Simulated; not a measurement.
# Cs2ICl6, PBE: a self-consistent calculation at fixed positions

Program: an electronic-structure code (development build), plane waves with its own PAW datasets. The cell is a known structure type with other elements put in, at an estimated volume. It was generated, and needn't be a real material.

## Input

Lengths are in Å, energies in eV and positions fractional. Keys for the starting density, mixing and convergence are left out.

```yaml
crystal:
  lattice:
    - [0.0, 5.245304, 5.245304]
    - [5.245304, 0.0, 5.245304]
    - [5.245304, 5.245304, 0.0]
  atoms:
    - { symbol: Cs, position: [0.25, 0.25, 0.25] }
    - { symbol: Cs, position: [0.75, 0.75, 0.75] }
    - { symbol: I, position: [0.0, 0.0, 0.0] }
    - { symbol: Cl, position: [0.76, 0.24, 0.24] }
    - { symbol: Cl, position: [0.24, 0.76, 0.24] }
    - { symbol: Cl, position: [0.24, 0.76, 0.76] }
    - { symbol: Cl, position: [0.76, 0.24, 0.76] }
    - { symbol: Cl, position: [0.24, 0.24, 0.76] }
    - { symbol: Cl, position: [0.76, 0.76, 0.24] }
kpoints:
  mp_grid: { grid: [3, 3, 3], shift: [0.0, 0.0, 0.0] }
magnetization:
  spin_polarized: false
scf:
  occupations: { method: fermi_dirac, width: 0.0454 }
  lower_state_search: "off"
hamiltonian:
  pseudopotentials: { kind: paw }
  xc: pbe
basis:
  ecutwfc: 420
```

## Result

- Free energy: -25339.5477 eV per cell, -2815.5053 eV per atom (its zero depends on the PAW datasets)
- Energy extrapolated to zero smearing: -25339.5293 eV per cell
- Valence electrons: 77
- k-points at the start of the run: 4
- Spin: not polarised

Electrons near each atom are the smooth valence density's integral over a sphere (radii in Å: Cs 1.40, I 1.40, Cl 1.28). The spheres may overlap, only waves up to 11 Å⁻¹ are summed, and the values aren't ionic charges.

| Atom | Electrons |
|---|---|
| Cs 1 | 6.68 |
| Cs 2 | 6.68 |
| I 3 | 14.97 |
| Cl 4 | 6.18 |
| Cl 5 | 6.18 |
| Cl 6 | 6.18 |
| Cl 7 | 6.18 |
| Cl 8 | 6.18 |
| Cl 9 | 6.18 |

Long-wave Fourier components of the smooth valence density, as its integral over the cell times exp(-iG·r), in electrons:

| h k l | d, Å | Re | Im |
|---|---|---|---|
| 0 1 0 | 6.057 | 16.6 | 0.00 |
| 1 0 0 | 6.057 | 16.6 | 0.00 |
| 1 1 1 | 6.057 | 16.6 | 0.00 |
| 0 0 1 | 6.057 | 16.6 | 0.00 |
| 0 1 1 | 5.245 | 13.1 | 0.00 |
| 1 0 1 | 5.245 | 13.1 | 0.00 |
| 1 1 0 | 5.245 | 13.1 | 0.00 |
| 1 -1 0 | 3.709 | 11.2 | 0.00 |
| 1 2 1 | 3.709 | 11.2 | 0.00 |
| 2 1 1 | 3.709 | 11.2 | 0.00 |
| 0 1 -1 | 3.709 | 11.2 | 0.00 |
| 1 0 -1 | 3.709 | 11.2 | 0.00 |
| 1 1 2 | 3.709 | 11.2 | 0.00 |
| 0 2 1 | 3.163 | 9.83 | 0.00 |

This state isn't known to be the ground state.
